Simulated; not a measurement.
# Ge4Pt4Se4, PBE: a self-consistent calculation at fixed positions

Program: an electronic-structure code (development build), plane waves with its own PAW datasets. The cell is disordered. It was generated, and needn't be a real material.

## Input

Lengths are in Å, energies in eV and positions fractional. Keys for the starting density, mixing and convergence are left out.

```yaml
crystal:
  lattice:
    - [5.735431, 0.073914, -0.545063]
    - [0.579721, 5.933926, 0.10523]
    - [-0.911801, 0.112612, 7.187603]
  atoms:
    - { symbol: Ge, position: [0.430775, 0.82362, 0.730638] }
    - { symbol: Ge, position: [0.00552, 0.500776, 0.359298] }
    - { symbol: Ge, position: [0.106653, 0.373178, 0.767396] }
    - { symbol: Ge, position: [0.003444, 0.950152, 0.872442] }
    - { symbol: Pt, position: [0.861734, 0.125125, 0.18077] }
    - { symbol: Pt, position: [0.768349, 0.923504, 0.505389] }
    - { symbol: Pt, position: [0.343374, 0.167826, 0.115914] }
    - { symbol: Pt, position: [0.599879, 0.393691, 0.863783] }
    - { symbol: Se, position: [0.261628, 0.827603, 0.350042] }
    - { symbol: Se, position: [0.354403, 0.197422, 0.524628] }
    - { symbol: Se, position: [0.628458, 0.737916, 0.131764] }
    - { symbol: Se, position: [0.624329, 0.505768, 0.497321] }
kpoints:
  mp_grid: { grid: [3, 3, 3], shift: [0.0, 0.0, 0.0] }
magnetization:
  spin_polarized: false
scf:
  occupations: { method: fermi_dirac }
  lower_state_search: "off"
hamiltonian:
  pseudopotentials: { kind: paw }
  xc: pbe
basis:
  ecutwfc: 420
```

## Result

- Free energy: -89144.3260 eV per cell, -7428.6938 eV per atom (its zero depends on the PAW datasets)
- Energy extrapolated to zero smearing: -89144.2209 eV per cell
- Valence electrons: 192
- k-points at the start of the run: 14
- Spin: not polarised

Electrons near each atom are the smooth valence density's integral over a sphere (radii in Å: Ge 1.40, Pt 1.40, Se 1.40). The spheres may overlap, only waves up to 11 Å⁻¹ are summed, and the values aren't ionic charges.

| Atom | Electrons |
|---|---|
| Ge 1 | 12.68 |
| Ge 2 | 12.84 |
| Ge 3 | 12.64 |
| Ge 4 | 12.64 |
| Pt 5 | 16.83 |
| Pt 6 | 16.82 |
| Pt 7 | 16.75 |
| Pt 8 | 16.78 |
| Se 9 | 15.03 |
| Se 10 | 15.12 |
| Se 11 | 14.88 |
| Se 12 | 15.02 |

Long-wave Fourier components of the smooth valence density, as the integral over the cell of the density times exp(-iG·r), in electrons:

| h k l | d, Å | Re | Im |
|---|---|---|---|
| 0 0 1 | 7.063 | -13.8 | -8.68 |
| 0 1 0 | 5.922 | 12.6 | -7.23 |
| 1 0 0 | 5.585 | -15.5 | 4.74 |
| 1 0 -1 | 4.949 | -1.81 | 9.73 |
| 0 1 1 | 4.644 | 13.1 | -23.3 |
| 0 1 -1 | 4.439 | 2.01 | -0.45 |
| 1 1 0 | 4.319 | -4.18 | -15.2 |
| 1 0 1 | 3.972 | 8.37 | -4.61 |
| 1 1 -1 | 3.936 | 15.4 | -12.2 |
| 1 -1 0 | 3.848 | 19.7 | -1.92 |
| 1 -1 -1 | 3.673 | 9.30 | -6.77 |
| 0 0 2 | 3.531 | -0.10 | 6.22 |
| 1 1 1 | 3.476 | 10.7 | 2.13 |
| 1 0 -2 | 3.339 | -26.2 | -7.64 |

This state isn't known to be the ground state.
